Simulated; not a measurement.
# FRb2Cl6, PBE0: a self-consistent calculation at fixed positions

Program: an electronic-structure code (development build), plane waves with its own PAW datasets. The cell is a known structure type with other elements put in, then strained and with its atoms displaced. It was generated, and needn't be a real material.

## Input

Lengths are in Å, energies in eV and positions fractional. Keys for the starting density, mixing and convergence are left out.

```yaml
crystal:
  lattice:
    - [-0.047516, 5.071001, 5.121791]
    - [5.075562, -0.045465, 5.119741]
    - [5.077755, 5.071144, -0.047659]
  atoms:
    - { symbol: F, position: [0.978638, 0.993175, 0.018822] }
    - { symbol: Rb, position: [0.233547, 0.23476, 0.215399] }
    - { symbol: Rb, position: [0.75548, 0.705505, 0.757597] }
    - { symbol: Cl, position: [0.775559, 0.227563, 0.233054] }
    - { symbol: Cl, position: [0.215975, 0.72965, 0.306976] }
    - { symbol: Cl, position: [0.283763, 0.739413, 0.721215] }
    - { symbol: Cl, position: [0.686612, 0.250113, 0.803582] }
    - { symbol: Cl, position: [0.242372, 0.214457, 0.790368] }
    - { symbol: Cl, position: [0.772326, 0.762785, 0.250983] }
kpoints:
  mp_grid: { grid: [2, 2, 2], shift: [0, 0, 0] }
magnetization:
  spin_polarized: false
scf:
  occupations: { method: fermi_dirac }
hamiltonian:
  pseudopotentials: { kind: paw }
  xc: pbe0
basis:
  ecutwfc: 420
```

## Result

The hybrid ran on the mesh above. Its free energy and density were then corrected to a 3×3×3 mesh, by adding the change that a PBE run showed between the two meshes.

- Free energy: -13828.2759 eV per cell, -1536.4751 eV per atom (its zero depends on the PAW datasets)
- Valence electrons: 67
- k-points at the start of the run: 8
- Spin: not polarised

Electrons near each atom are the smooth valence density's integral over a sphere (radii in Å: F 0.96, Rb 1.40, Cl 1.28). The spheres may overlap, only waves up to 11 Å⁻¹ are summed, and the values aren't ionic charges.

| Atom | Electrons |
|---|---|
| F 1 | 6.44 |
| Rb 2 | 7.45 |
| Rb 3 | 7.44 |
| Cl 4 | 5.94 |
| Cl 5 | 5.98 |
| Cl 6 | 5.96 |
| Cl 7 | 5.98 |
| Cl 8 | 5.98 |
| Cl 9 | 5.93 |

Long-wave Fourier components of the smooth valence density, as its integral over the cell times exp(-iG·r), in electrons:

| h k l | d, Å | Re | Im |
|---|---|---|---|
| 1 0 0 | 5.923 | 7.19 | 0.42 |
| 0 0 1 | 5.923 | 9.22 | -0.71 |
| 0 1 0 | 5.920 | 6.72 | 0.15 |
| 1 1 1 | 5.850 | 6.31 | -0.24 |
| 1 1 0 | 5.144 | 4.06 | 1.04 |
| 0 1 1 | 5.100 | 4.61 | -10.5 |
| 1 0 1 | 5.093 | 4.37 | -3.36 |
| 1 0 -1 | 3.640 | 6.04 | 8.25 |
| 0 1 -1 | 3.636 | 8.09 | -3.58 |
| 1 -1 0 | 3.620 | 7.59 | -1.65 |
| 1 2 1 | 3.604 | 6.46 | 5.06 |
| 2 1 1 | 3.603 | 7.05 | 1.88 |
| 1 1 2 | 3.588 | 6.47 | 2.52 |
| 1 1 -1 | 3.110 | 0.64 | 1.15 |

This state isn't known to be the ground state.
